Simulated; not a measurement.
# CoWO6Sr2, r2SCAN: a self-consistent calculation at fixed positions

Program: an electronic-structure code (development build), plane waves with its own PAW datasets. The cell is a known structure type with other elements put in, at an estimated volume. It was generated, and needn't be a real material.

## Input

Lengths are in Å, energies in eV and positions fractional. Keys for the starting density, mixing and convergence are left out.

```yaml
crystal:
  lattice:
    - [0.0, 4.004738, 4.004738]
    - [4.004738, 0.0, 4.004738]
    - [4.004738, 4.004738, 0.0]
  atoms:
    - { symbol: Co, position: [0.5, 0.5, 0.5] }
    - { symbol: W, position: [0.0, 0.0, 0.0] }
    - { symbol: O, position: [0.725, 0.275, 0.275] }
    - { symbol: O, position: [0.275, 0.725, 0.275] }
    - { symbol: O, position: [0.275, 0.725, 0.725] }
    - { symbol: O, position: [0.725, 0.275, 0.725] }
    - { symbol: O, position: [0.275, 0.275, 0.725] }
    - { symbol: O, position: [0.725, 0.725, 0.275] }
    - { symbol: Sr, position: [0.25, 0.25, 0.25] }
    - { symbol: Sr, position: [0.75, 0.75, 0.75] }
kpoints:
  mp_grid: { grid: [4, 4, 4], shift: [0.0, 0.0, 0.0] }
magnetization:
  spin_polarized: false
scf:
  occupations: { method: fermi_dirac }
  lower_state_search: "off"
hamiltonian:
  pseudopotentials: { kind: paw }
  xc: r2scan
basis:
  ecutwfc: 500
```

## Result

- Free energy: -26055.2278 eV per cell, -2605.5228 eV per atom (its zero depends on the PAW datasets)
- Energy extrapolated to zero smearing: -26055.1133 eV per cell
- Valence electrons: 87
- k-points at the start of the run: 8
- Spin: not polarised

Electrons near each atom are the smooth valence density's integral over a sphere (radii in Å: Co 1.39, W 1.40, O 0.95, Sr 1.40). The spheres may overlap, only waves up to 11 Å⁻¹ are summed, and the values aren't ionic charges.

| Atom | Electrons |
|---|---|
| Co 1 | 19.04 |
| W 2 | 11.97 |
| O 3 | 5.70 |
| O 4 | 5.70 |
| O 5 | 5.70 |
| O 6 | 5.70 |
| O 7 | 5.70 |
| O 8 | 5.70 |
| Sr 9 | 7.97 |
| Sr 10 | 7.97 |

Long-wave Fourier components of the smooth valence density, as its integral over the cell times exp(-iG·r), in electrons:

| h k l | d, Å | Re | Im |
|---|---|---|---|
| 0 0 1 | 4.624 | -9.49 | 0.00 |
| 0 1 0 | 4.624 | -9.49 | 0.00 |
| 1 0 0 | 4.624 | -9.49 | 0.00 |
| 1 1 1 | 4.624 | -9.49 | 0.00 |
| 0 1 1 | 4.005 | 21.7 | 0.00 |
| 1 0 1 | 4.005 | 21.7 | 0.00 |
| 1 1 0 | 4.005 | 21.7 | 0.00 |
| 0 1 -1 | 2.832 | 19.4 | 0.00 |
| 1 0 -1 | 2.832 | 19.4 | 0.00 |
| 1 1 2 | 2.832 | 19.4 | 0.00 |
| 1 2 1 | 2.832 | 19.4 | 0.00 |
| 1 -1 0 | 2.832 | 19.4 | 0.00 |
| 2 1 1 | 2.832 | 19.4 | 0.00 |
| 0 1 2 | 2.415 | -4.46 | 0.00 |

This state isn't known to be the ground state.
